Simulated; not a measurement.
# LaTi3, PBE0: a self-consistent calculation at fixed positions

Program: an electronic-structure code (development build), plane waves with its own PAW datasets. The cell is a known structure type with other elements put in, at an estimated volume. It was generated, and needn't be a real material.

## Input

Lengths are in Å, energies in eV and positions fractional. Keys for the starting density, mixing and convergence are left out.

```yaml
crystal:
  lattice:
    - [0.0, 3.721477, 3.721477]
    - [3.721477, 0.0, 3.721477]
    - [3.721477, 3.721477, 0.0]
  atoms:
    - { symbol: La, position: [0.0, 0.0, 0.0], spin: 0.0 }
    - { symbol: Ti, position: [0.5, 0.5, 0.5], spin: 1.0 }
    - { symbol: Ti, position: [0.25, 0.25, 0.25], spin: 1.0 }
    - { symbol: Ti, position: [0.75, 0.75, 0.75], spin: -1.0 }
kpoints:
  mp_grid: { grid: [4, 4, 4], shift: [0, 0, 0] }
magnetization:
  spin_polarized: true
scf:
  occupations: { method: gaussian, width: 0.0764 }
hamiltonian:
  pseudopotentials: { kind: paw }
  xc: pbe0
basis:
  ecutwfc: 420
```

## Result

- Free energy: -13749.0317 eV per cell, -3437.2579 eV per atom (its zero depends on the PAW datasets)
- Energy extrapolated to zero smearing: -13749.0317 eV per cell
- Valence electrons: 47
- k-points at the start of the run: 8
- Spin: collinear
- Total spin moment of the cell: about 2.6 μB

Electrons near each atom are the smooth valence density's integral over a sphere (radii in Å: La 1.40, Ti 1.40). The spheres may overlap, only waves up to 11 Å⁻¹ are summed, and the values aren't ionic charges. The spin moments are the program's own, from other spheres that don't overlap.

| Atom | Electrons | Spin moment, μB |
|---|---|---|
| La 1 | 8.23 | 0.05 |
| Ti 2 | 10.46 | 1.45 |
| Ti 3 | 10.56 | 1.66 |
| Ti 4 | 10.53 | -1.21 |

Long-wave Fourier components of the smooth valence density, as its integral over the cell times exp(-iG·r), in electrons:

| h k l | d, Å | Re | Im |
|---|---|---|---|
| 0 0 1 | 4.297 | -2.71 | -0.03 |
| 0 1 0 | 4.297 | -2.71 | -0.03 |
| 1 0 0 | 4.297 | -2.71 | -0.03 |
| 1 1 1 | 4.297 | -2.71 | 0.03 |
| 0 1 1 | 3.721 | -3.04 | 0.00 |
| 1 0 1 | 3.721 | -3.00 | 0.00 |
| 1 1 0 | 3.721 | -2.99 | 0.00 |
| 0 1 -1 | 2.631 | 22.2 | 0.00 |
| 1 0 -1 | 2.631 | 22.3 | 0.00 |
| 1 1 2 | 2.631 | 22.3 | 0.00 |
| 1 -1 0 | 2.631 | 22.3 | 0.00 |
| 1 2 1 | 2.631 | 22.3 | 0.00 |
| 2 1 1 | 2.631 | 22.2 | 0.00 |
| 0 1 2 | 2.244 | -3.36 | -0.08 |

This state isn't known to be the ground state.
